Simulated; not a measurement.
# NaS2InSe, a composed functional: a self-consistent calculation at fixed positions

Program: an electronic-structure code (development build), plane waves with its own PAW datasets. The cell is a crystal's, with a point defect. It was generated, and needn't be a real material.

## Input

Lengths are in Å, energies in eV and positions fractional. Keys for the starting density, mixing and convergence are left out.

```yaml
crystal:
  lattice:
    - [4.025913, -0.003714, 0.013053]
    - [-2.016173, 3.483159, -0.010037]
    - [-1.991145, 1.155184, 7.053099]
  atoms:
    - { symbol: Na, position: [0.494184, 0.468123, 0.512256] }
    - { symbol: S, position: [0.374305, 0.820074, 0.80011] }
    - { symbol: S, position: [0.707361, 0.261166, 0.238544] }
    - { symbol: In, position: [0.961402, 0.990456, 0.995079] }
    - { symbol: Se, position: [0.048023, 0.897067, 0.315752] }
kpoints:
  mp_grid: { grid: [5, 5, 3], shift: [0.0, 0.0, 0.0] }
magnetization:
  spin_polarized: false
scf:
  occupations: { method: fermi_dirac }
  lower_state_search: "off"
hamiltonian:
  pseudopotentials: { kind: paw }
  xc: { exchange: rpw86, correlation: lyp }
basis:
  ecutwfc: 420
```

## Result

- Free energy: -14473.7030 eV per cell, -2894.7406 eV per atom (its zero depends on the PAW datasets)
- Energy extrapolated to zero smearing: -14473.6622 eV per cell
- Valence electrons: 50
- k-points at the start of the run: 38
- Spin: not polarised

Electrons near each atom are the smooth valence density's integral over a sphere (radii in Å: Na 1.40, S 1.32, In 1.40, Se 1.40). The spheres may overlap, only waves up to 11 Å⁻¹ are summed, and the values aren't ionic charges.

| Atom | Electrons |
|---|---|
| Na 1 | 8.45 |
| S 2 | 5.39 |
| S 3 | 5.57 |
| In 4 | 11.73 |
| Se 5 | 15.51 |

Long-wave Fourier components of the smooth valence density, as its integral over the cell times exp(-iG·r), in electrons:

| h k l | d, Å | Re | Im |
|---|---|---|---|
| 0 0 1 | 7.061 | -0.73 | -12.7 |
| 0 0 2 | 3.530 | 1.27 | 9.82 |
| 1 0 0 | 3.439 | 9.13 | -1.01 |
| 1 -1 -1 | 3.438 | 8.26 | 12.2 |
| 0 1 0 | 3.436 | 12.1 | 5.93 |
| 1 -1 0 | 3.320 | 15.7 | -9.05 |
| 0 1 1 | 3.305 | 12.3 | -7.50 |
| 1 0 -1 | 3.304 | 7.70 | 14.8 |
| 1 0 1 | 2.916 | 10.2 | -7.84 |
| 0 1 -1 | 2.912 | 9.32 | 6.53 |
| 1 -1 -2 | 2.904 | 8.12 | 3.27 |
| 1 -1 1 | 2.701 | -11.6 | 1.11 |
| 0 1 2 | 2.687 | -11.6 | 3.46 |
| 1 0 -2 | 2.684 | -7.66 | -5.01 |

This state isn't known to be the ground state.
